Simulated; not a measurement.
# ScGe2O8Cs3, PBE: a self-consistent calculation at fixed positions

Program: an electronic-structure code (development build), plane waves with its own PAW datasets. The cell is a known structure type with other elements put in, then strained and with its atoms displaced. It was generated, and needn't be a real material.

## Input

Lengths are in Å, energies in eV and positions fractional. Keys for the starting density, mixing and convergence are left out.

```yaml
crystal:
  lattice:
    - [6.020932, -0.182554, -0.096705]
    - [-3.168562, 5.333254, 0.230415]
    - [-0.125409, 0.272627, 8.078683]
  atoms:
    - { symbol: Sc, position: [0.001388, 0.00432, 0.498546] }
    - { symbol: Ge, position: [0.663335, 0.332658, 0.742783] }
    - { symbol: Ge, position: [0.320576, 0.663725, 0.255954] }
    - { symbol: O, position: [0.658285, 0.331948, 0.965444] }
    - { symbol: O, position: [0.324985, 0.670655, 0.041084] }
    - { symbol: O, position: [0.349204, 0.173754, 0.670142] }
    - { symbol: O, position: [0.822837, 0.172448, 0.663058] }
    - { symbol: O, position: [0.82867, 0.649454, 0.667049] }
    - { symbol: O, position: [0.175111, 0.345219, 0.336319] }
    - { symbol: O, position: [0.171256, 0.828274, 0.330991] }
    - { symbol: O, position: [0.654145, 0.819315, 0.333568] }
    - { symbol: Cs, position: [0.671058, 0.325363, 0.313081] }
    - { symbol: Cs, position: [0.325342, 0.666821, 0.695822] }
    - { symbol: Cs, position: [0.993808, 0.997559, 0.997122] }
kpoints:
  mp_grid: { grid: [4, 4, 3], shift: [0.0, 0.5, 0.0] }
magnetization:
  spin_polarized: false
scf:
  occupations: { method: fermi_dirac }
  lower_state_search: "off"
hamiltonian:
  pseudopotentials: { kind: paw }
  xc: pbe
basis:
  ecutwfc: 420
```

## Result

- Free energy: -32281.4495 eV per cell, -2305.8178 eV per atom (its zero depends on the PAW datasets)
- Energy extrapolated to zero smearing: -32281.2501 eV per cell
- Valence electrons: 114
- k-points at the start of the run: 24
- Spin: not polarised

Electrons near each atom are the smooth valence density's integral over a sphere (radii in Å: Sc 1.40, Ge 1.40, O 0.95, Cs 1.40). The spheres may overlap, only waves up to 11 Å⁻¹ are summed, and the values aren't ionic charges.

| Atom | Electrons |
|---|---|
| Sc 1 | 9.40 |
| Ge 2 | 14.86 |
| Ge 3 | 14.73 |
| O 4 | 5.53 |
| O 5 | 5.59 |
| O 6 | 5.72 |
| O 7 | 5.59 |
| O 8 | 5.70 |
| O 9 | 5.70 |
| O 10 | 5.61 |
| O 11 | 5.63 |
| Cs 12 | 6.74 |
| Cs 13 | 6.73 |
| Cs 14 | 6.69 |

Long-wave Fourier components of the smooth valence density, as its integral over the cell times exp(-iG·r), in electrons:

| h k l | d, Å | Re | Im |
|---|---|---|---|
| 0 0 1 | 8.062 | -15.0 | -0.02 |
| 1 -1 0 | 5.348 | -6.01 | -0.90 |
| 0 1 0 | 5.226 | -4.81 | -0.39 |
| 1 0 0 | 5.083 | -3.93 | -0.67 |
| 1 -1 -1 | 4.585 | -29.4 | -0.73 |
| 0 1 1 | 4.526 | 14.8 | 0.88 |
| 1 -1 1 | 4.339 | 14.5 | 0.32 |
| 1 0 1 | 4.316 | -29.6 | -1.57 |
| 1 0 -1 | 4.283 | 14.2 | 0.67 |
| 0 1 -1 | 4.257 | -29.1 | 0.75 |
| 0 0 2 | 4.031 | -22.6 | 0.18 |
| 1 -1 -2 | 3.316 | 18.8 | -0.53 |
| 0 1 2 | 3.300 | 15.7 | -0.24 |
| 1 0 2 | 3.171 | 17.3 | 1.18 |

This state isn't known to be the ground state.
